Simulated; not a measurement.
# Cr2O6Pb2, PBE: a self-consistent calculation at fixed positions

Program: an electronic-structure code (development build), plane waves with its own PAW datasets. The cell is a known structure type with other elements put in, at an estimated volume. It was generated, and needn't be a real material.

## Input

Lengths are in Å, energies in eV and positions fractional. Keys for the starting density, mixing and convergence are left out.

```yaml
crystal:
  lattice:
    - [3.78671543, 0.0, 0.0]
    - [0.0, 3.78671543, 0.0]
    - [0.0, 0.0, 7.57343085]
  atoms:
    - { symbol: Cr, position: [0.0, 0.0, 0.0], spin: 2.0 }
    - { symbol: Cr, position: [0.0, 0.0, 0.5], spin: 2.0 }
    - { symbol: O, position: [0.5, 0.0, 0.0] }
    - { symbol: O, position: [0.5, 0.0, 0.5] }
    - { symbol: O, position: [0.0, 0.5, 0.0] }
    - { symbol: O, position: [0.0, 0.5, 0.5] }
    - { symbol: O, position: [0.0, 0.0, 0.25] }
    - { symbol: O, position: [0.0, 0.0, 0.75] }
    - { symbol: Pb, position: [0.5, 0.5, 0.25] }
    - { symbol: Pb, position: [0.5, 0.5, 0.75] }
kpoints:
  mp_grid: { grid: [5, 5, 3], shift: [0.0, 0.0, 0.5] }
magnetization:
  spin_polarized: true
scf:
  occupations: { method: fermi_dirac }
hamiltonian:
  pseudopotentials: { kind: paw }
  xc: pbe
basis:
  ecutwfc: 420
```

## Result

- Free energy: -33972.9425 eV per cell, -3397.2942 eV per atom (its zero depends on the PAW datasets)
- Energy extrapolated to zero smearing: -33972.8579 eV per cell
- Valence electrons: 92
- k-points at the start of the run: 38 (the crystal's symmetry wasn't imposed)
- Spin: collinear
- Total spin moment of the cell: about 0.0 μB

Electrons near each atom are the smooth valence density's integral over a sphere (radii in Å: Cr 1.40, O 0.95, Pb 1.40). The spheres may overlap, only waves up to 11 Å⁻¹ are summed, and the values aren't ionic charges. The spin moments are the program's own, from other spheres that don't overlap.

| Atom | Electrons | Spin moment, μB |
|---|---|---|
| Cr 1 | 14.90 | -1.49 |
| Cr 2 | 14.90 | 1.49 |
| O 3 | 5.72 | 0.01 |
| O 4 | 5.72 | -0.01 |
| O 5 | 5.72 | 0.01 |
| O 6 | 5.72 | -0.01 |
| O 7 | 5.73 | 0.00 |
| O 8 | 5.73 | 0.00 |
| Pb 9 | 11.86 | 0.00 |
| Pb 10 | 11.86 | 0.00 |

Long-wave Fourier components of the smooth valence density, as its integral over the cell times exp(-iG·r), in electrons:

| h k l | d, Å | Re | Im |
|---|---|---|---|
| 0 1 0 | 3.787 | 12.9 | 0.00 |
| 1 0 0 | 3.787 | 12.9 | 0.00 |
| 0 0 2 | 3.787 | 12.8 | 0.00 |
| 1 1 0 | 2.678 | 22.0 | 0.00 |
| 1 -1 0 | 2.678 | 22.0 | 0.00 |
| 0 1 2 | 2.678 | 21.9 | 0.00 |
| 0 1 -2 | 2.678 | 21.9 | 0.00 |
| 1 0 2 | 2.678 | 21.9 | 0.00 |
| 1 0 -2 | 2.678 | 21.9 | 0.00 |
| 1 1 2 | 2.186 | -16.0 | 0.00 |
| 1 1 -2 | 2.186 | -16.0 | 0.00 |
| 1 -1 2 | 2.186 | -16.0 | 0.00 |
| 1 -1 -2 | 2.186 | -16.0 | 0.00 |
| 0 2 0 | 1.893 | 36.8 | 0.00 |

This state isn't known to be the ground state.
